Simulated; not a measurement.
# CaSnB2O8Ti2Cl2, a composed functional: a self-consistent calculation at fixed positions

Program: an electronic-structure code (development build), plane waves with its own PAW datasets. The cell is a stack of two films. It was generated, and needn't be a real material.

## Input

Lengths are in Å, energies in eV and positions fractional. Keys for the starting density, mixing and convergence are left out.

```yaml
crystal:
  lattice:
    - [7.75018, 0.103924, 0.161104]
    - [0.065402, 5.078941, -0.026144]
    - [0.118924, -0.030667, 5.82069]
  atoms:
    - { symbol: Ca, position: [0.956901, 0.673243, 0.221168] }
    - { symbol: Sn, position: [0.444571, 0.655318, 0.263352] }
    - { symbol: B, position: [0.697138, 0.168308, 0.24058] }
    - { symbol: B, position: [0.215283, 0.154596, 0.236583] }
    - { symbol: O, position: [0.806474, 0.275851, 0.07284] }
    - { symbol: O, position: [0.582891, 0.358848, 0.358854] }
    - { symbol: O, position: [0.667258, 0.863836, 0.19673] }
    - { symbol: O, position: [0.087904, 0.058376, 0.378214] }
    - { symbol: O, position: [0.283125, 0.969315, 0.118087] }
    - { symbol: O, position: [0.237028, 0.443022, 0.221874] }
    - { symbol: Ti, position: [0.056141, 0.661779, 0.665454] }
    - { symbol: Ti, position: [0.816622, 0.160545, 0.643903] }
    - { symbol: Cl, position: [0.294856, 0.471928, 0.893102] }
    - { symbol: Cl, position: [0.633231, 0.905075, 0.882742] }
    - { symbol: O, position: [0.881397, 0.464089, 0.843595] }
    - { symbol: O, position: [0.017474, 0.936724, 0.891489] }
kpoints:
  mp_grid: { grid: [3, 4, 3], shift: [0.0, 0.0, 0.0] }
magnetization:
  spin_polarized: false
scf:
  occupations: { method: gaussian, width: 0.0243 }
  lower_state_search: "off"
hamiltonian:
  pseudopotentials: { kind: paw }
  xc: { exchange: { slater: 0.86, rpw86: 0.14 }, correlation: pbe }
basis:
  ecutwfc: 420
```

## Result

- Free energy: -19273.8364 eV per cell, -1204.6148 eV per atom (its zero depends on the PAW datasets)
- Energy extrapolated to zero smearing: -19273.8347 eV per cell
- Valence electrons: 116
- k-points at the start of the run: 19
- Spin: not polarised

Electrons near each atom are the smooth valence density's integral over a sphere (radii in Å: Ca 1.40, Sn 1.40, B 1.15, O 0.95, Ti 1.40, Cl 1.28). The spheres may overlap, only waves up to 11 Å⁻¹ are summed, and the values aren't ionic charges.

| Atom | Electrons |
|---|---|
| Ca 1 | 8.56 |
| Sn 2 | 12.61 |
| B 3 | 4.41 |
| B 4 | 5.58 |
| O 5 | 5.75 |
| O 6 | 5.79 |
| O 7 | 5.70 |
| O 8 | 5.74 |
| O 9 | 5.89 |
| O 10 | 5.82 |
| Ti 11 | 11.11 |
| Ti 12 | 10.71 |
| Cl 13 | 6.26 |
| Cl 14 | 6.33 |
| O 15 | 5.56 |
| O 16 | 5.48 |

Long-wave Fourier components of the smooth valence density, as its integral over the cell times exp(-iG·r), in electrons:

| h k l | d, Å | Re | Im |
|---|---|---|---|
| 1 0 0 | 7.743 | 13.4 | 4.87 |
| 0 0 1 | 5.817 | 10.1 | -16.8 |
| 0 1 0 | 5.077 | -3.84 | 7.20 |
| 1 0 1 | 4.746 | -12.1 | 18.4 |
| 1 0 -1 | 4.561 | 7.50 | -20.2 |
| 1 1 0 | 4.299 | 13.5 | 8.12 |
| 1 -1 0 | 4.195 | -7.46 | 8.29 |
| 2 0 0 | 3.872 | 1.02 | 2.09 |
| 0 1 -1 | 3.847 | -3.21 | 1.38 |
| 0 1 1 | 3.804 | 6.26 | 6.74 |
| 1 1 1 | 3.480 | -18.8 | -4.63 |
| 1 -1 1 | 3.455 | 0.16 | -10.2 |
| 1 1 -1 | 3.435 | 0.70 | -2.49 |
| 1 -1 -1 | 3.352 | -3.26 | 15.2 |

This state isn't known to be the ground state.
